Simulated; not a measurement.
# Cu2V2Br8, a composed functional: a self-consistent calculation at fixed positions

Program: an electronic-structure code (development build), plane waves with its own PAW datasets. The cell is a known structure type with other elements put in, at an estimated volume. It was generated, and needn't be a real material.

## Input

Lengths are in Å, energies in eV and positions fractional. Keys for the starting density, mixing and convergence are left out.

```yaml
crystal:
  lattice:
    - [5.781991, 0.0, 0.0]
    - [0.0, 5.781991, 0.0]
    - [0.0, 0.0, 10.696901]
  atoms:
    - { symbol: Cu, position: [0.5, 0.5, 0.5] }
    - { symbol: Cu, position: [0.5, 0.5, 0.0] }
    - { symbol: V, position: [0.5, 0.0, 0.25] }
    - { symbol: V, position: [0.0, 0.5, 0.75] }
    - { symbol: Br, position: [0.74091, 0.22883, 0.37257] }
    - { symbol: Br, position: [0.22883, 0.25909, 0.62743] }
    - { symbol: Br, position: [0.25909, 0.77117, 0.37257] }
    - { symbol: Br, position: [0.77117, 0.74091, 0.62743] }
    - { symbol: Br, position: [0.74091, 0.77117, 0.12743] }
    - { symbol: Br, position: [0.22883, 0.74091, 0.87257] }
    - { symbol: Br, position: [0.25909, 0.22883, 0.12743] }
    - { symbol: Br, position: [0.77117, 0.25909, 0.87257] }
kpoints:
  mp_grid: { grid: [3, 3, 2], shift: [0.0, 0.0, 0.0] }
magnetization:
  spin_polarized: false
scf:
  occupations: { method: gaussian, width: 0.0457 }
  lower_state_search: "off"
hamiltonian:
  pseudopotentials: { kind: paw }
  xc:
    exchange: { pbe: { weight: 1.0, kappa: 0.995, mu: 0.1308 } }
    correlation: lyp
basis:
  ecutwfc: 420
```

## Result

- Free energy: -40830.8395 eV per cell, -3402.5700 eV per atom (its zero depends on the PAW datasets)
- Energy extrapolated to zero smearing: -40830.8198 eV per cell
- Valence electrons: 120
- k-points at the start of the run: 6
- Spin: not polarised

Electrons near each atom are the smooth valence density's integral over a sphere (radii in Å: Cu 1.40, V 1.40, Br 1.40). The spheres may overlap, only waves up to 11 Å⁻¹ are summed, and the values aren't ionic charges.

| Atom | Electrons |
|---|---|
| Cu 1 | 18.37 |
| Cu 2 | 18.37 |
| V 3 | 12.38 |
| V 4 | 12.38 |
| Br 5 | 6.14 |
| Br 6 | 6.14 |
| Br 7 | 6.14 |
| Br 8 | 6.14 |
| Br 9 | 6.14 |
| Br 10 | 6.14 |
| Br 11 | 6.14 |
| Br 12 | 6.14 |

Long-wave Fourier components of the smooth valence density, as its integral over the cell times exp(-iG·r), in electrons:

| h k l | d, Å | Re | Im |
|---|---|---|---|
| 0 1 0 | 5.782 | -33.2 | 0.00 |
| 1 0 0 | 5.782 | -33.2 | 0.00 |
| 0 0 2 | 5.348 | 11.2 | 0.00 |
| 0 1 1 | 5.087 | 0.00 | -24.3 |
| 0 1 -1 | 5.087 | 0.00 | 24.3 |
| 1 0 1 | 5.087 | 0.00 | 24.3 |
| 1 0 -1 | 5.087 | 0.00 | -24.3 |
| 1 1 0 | 4.088 | 12.4 | 0.00 |
| 1 -1 0 | 4.088 | 12.4 | 0.00 |
| 0 1 2 | 3.926 | -32.0 | 0.00 |
| 0 1 -2 | 3.926 | -32.0 | 0.00 |
| 1 0 2 | 3.926 | -32.0 | 0.00 |
| 1 0 -2 | 3.926 | -32.0 | 0.00 |
| 1 1 2 | 3.248 | 47.6 | 25.8 |

This state isn't known to be the ground state.
